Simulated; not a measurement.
# Nb2Ir2, r2SCAN: a self-consistent calculation at fixed positions

Program: an electronic-structure code (development build), plane waves with its own PAW datasets. The cell matches entry 1537841 of the Crystallography Open Database, at 0.984 times its volume per atom.

## Input

Lengths are in Å, energies in eV and positions fractional. Keys for the starting density, mixing and convergence are left out.

```yaml
crystal:
  lattice:
    - [4.00586818, 0.0, 0.0]
    - [0.0, 4.00586818, 0.0]
    - [0.0, 0.0, 3.83874977]
  atoms:
    - { symbol: Nb, position: [0.0, 0.5, 0.5] }
    - { symbol: Nb, position: [0.5, 0.0, 0.5] }
    - { symbol: Ir, position: [0.5, 0.5, 0.0] }
    - { symbol: Ir, position: [0.0, 0.0, 0.0] }
kpoints:
  mp_grid: { grid: [5, 5, 5], shift: [0.5, 0.5, 0.0] }
magnetization:
  spin_polarized: false
scf:
  occupations: { method: fermi_dirac }
  lower_state_search: "off"
hamiltonian:
  pseudopotentials: { kind: paw }
  xc: r2scan
basis:
  ecutwfc: 500
```

## Result

- Free energy: -33027.0930 eV per cell, -8256.7733 eV per atom (its zero depends on the PAW datasets)
- Energy extrapolated to zero smearing: -33027.0520 eV per cell
- Valence electrons: 60
- k-points at the start of the run: 18
- Spin: not polarised

Electrons near each atom are the smooth valence density's integral over a sphere (radii in Å: Nb 1.40, Ir 1.40). The spheres may overlap, only waves up to 11 Å⁻¹ are summed, and the values aren't ionic charges.

| Atom | Electrons |
|---|---|
| Nb 1 | 11.59 |
| Nb 2 | 11.59 |
| Ir 3 | 16.27 |
| Ir 4 | 16.27 |

Long-wave Fourier components of the smooth valence density, as its integral over the cell times exp(-iG·r), in electrons:

| h k l | d, Å | Re | Im |
|---|---|---|---|
| 0 0 1 | 3.839 | 7.20 | 0.00 |
| 1 1 0 | 2.833 | 6.18 | 0.00 |
| 1 -1 0 | 2.833 | 6.18 | 0.00 |
| 1 1 1 | 2.279 | 23.4 | 0.00 |
| 1 1 -1 | 2.279 | 23.4 | 0.00 |
| 1 -1 1 | 2.279 | 23.4 | 0.00 |
| 1 -1 -1 | 2.279 | 23.4 | 0.00 |
| 0 2 0 | 2.003 | 18.6 | 0.00 |
| 2 0 0 | 2.003 | 18.6 | 0.00 |
| 0 0 2 | 1.919 | 17.2 | 0.00 |
| 0 2 1 | 1.776 | 3.19 | 0.00 |
| 0 2 -1 | 1.776 | 3.19 | 0.00 |
| 2 0 1 | 1.776 | 3.19 | 0.00 |
| 2 0 -1 | 1.776 | 3.19 | 0.00 |

This state isn't known to be the ground state.
